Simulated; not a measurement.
# Cd4Hg4, r2SCANh: a self-consistent calculation at fixed positions

Program: an electronic-structure code (development build), plane waves with its own PAW datasets. The cell is a known structure type with other elements put in, at an estimated volume. It was generated, and needn't be a real material.

## Input

Lengths are in Å, energies in eV and positions fractional. Keys for the starting density, mixing and convergence are left out.

```yaml
crystal:
  lattice:
    - [7.18049, 0.0, 0.0]
    - [0.0, 6.600878, 0.0]
    - [0.0, 0.0, 3.738612]
  atoms:
    - { symbol: Cd, position: [0.175, 0.0, 0.25] }
    - { symbol: Cd, position: [0.825, 0.0, 0.75] }
    - { symbol: Cd, position: [0.675, 0.5, 0.75] }
    - { symbol: Cd, position: [0.325, 0.5, 0.25] }
    - { symbol: Hg, position: [0.62, 0.2, 0.25] }
    - { symbol: Hg, position: [0.38, 0.8, 0.75] }
    - { symbol: Hg, position: [0.12, 0.3, 0.75] }
    - { symbol: Hg, position: [0.88, 0.7, 0.25] }
kpoints:
  mp_grid: { grid: [2, 2, 3], shift: [0, 0, 0] }
magnetization:
  spin_polarized: false
scf:
  occupations: { method: fermi_dirac }
hamiltonian:
  pseudopotentials: { kind: paw }
  xc: r2scanh
basis:
  ecutwfc: 500
```

## Result

The hybrid ran on the mesh above. Its free energy and density were then corrected to a 3×3×5 mesh, by adding the change that an r2SCAN run showed between the two meshes.

- Free energy: -88377.6514 eV per cell, -11047.2064 eV per atom (its zero depends on the PAW datasets)
- Valence electrons: 160
- k-points at the start of the run: 8
- Spin: not polarised

Electrons near each atom are the smooth valence density's integral over a sphere (radii in Å: Cd 1.40, Hg 1.40). The spheres may overlap, only waves up to 11 Å⁻¹ are summed, and the values aren't ionic charges.

| Atom | Electrons |
|---|---|
| Cd 1 | 18.86 |
| Cd 2 | 18.86 |
| Cd 3 | 18.86 |
| Cd 4 | 18.86 |
| Hg 5 | 18.73 |
| Hg 6 | 18.73 |
| Hg 7 | 18.73 |
| Hg 8 | 18.73 |

Long-wave Fourier components of the smooth valence density, as its integral over the cell times exp(-iG·r), in electrons:

| h k l | d, Å | Re | Im |
|---|---|---|---|
| 1 1 0 | 4.859 | 15.8 | 0.00 |
| 1 -1 0 | 4.859 | 15.8 | 0.00 |
| 2 0 0 | 3.590 | -31.6 | 0.00 |
| 1 0 1 | 3.316 | -14.0 | 0.00 |
| 1 0 -1 | 3.316 | 14.0 | 0.00 |
| 0 2 0 | 3.300 | 13.5 | 0.00 |
| 2 1 0 | 3.154 | -49.5 | 0.00 |
| 2 -1 0 | 3.154 | 49.5 | 0.00 |
| 1 2 0 | 2.999 | 20.1 | 0.00 |
| 1 -2 0 | 2.999 | -20.1 | 0.00 |
| 1 1 1 | 2.963 | 34.2 | 0.00 |
| 1 1 -1 | 2.963 | -34.2 | 0.00 |
| 1 -1 1 | 2.963 | -34.2 | 0.00 |
| 1 -1 -1 | 2.963 | 34.2 | 0.00 |

This state isn't known to be the ground state.
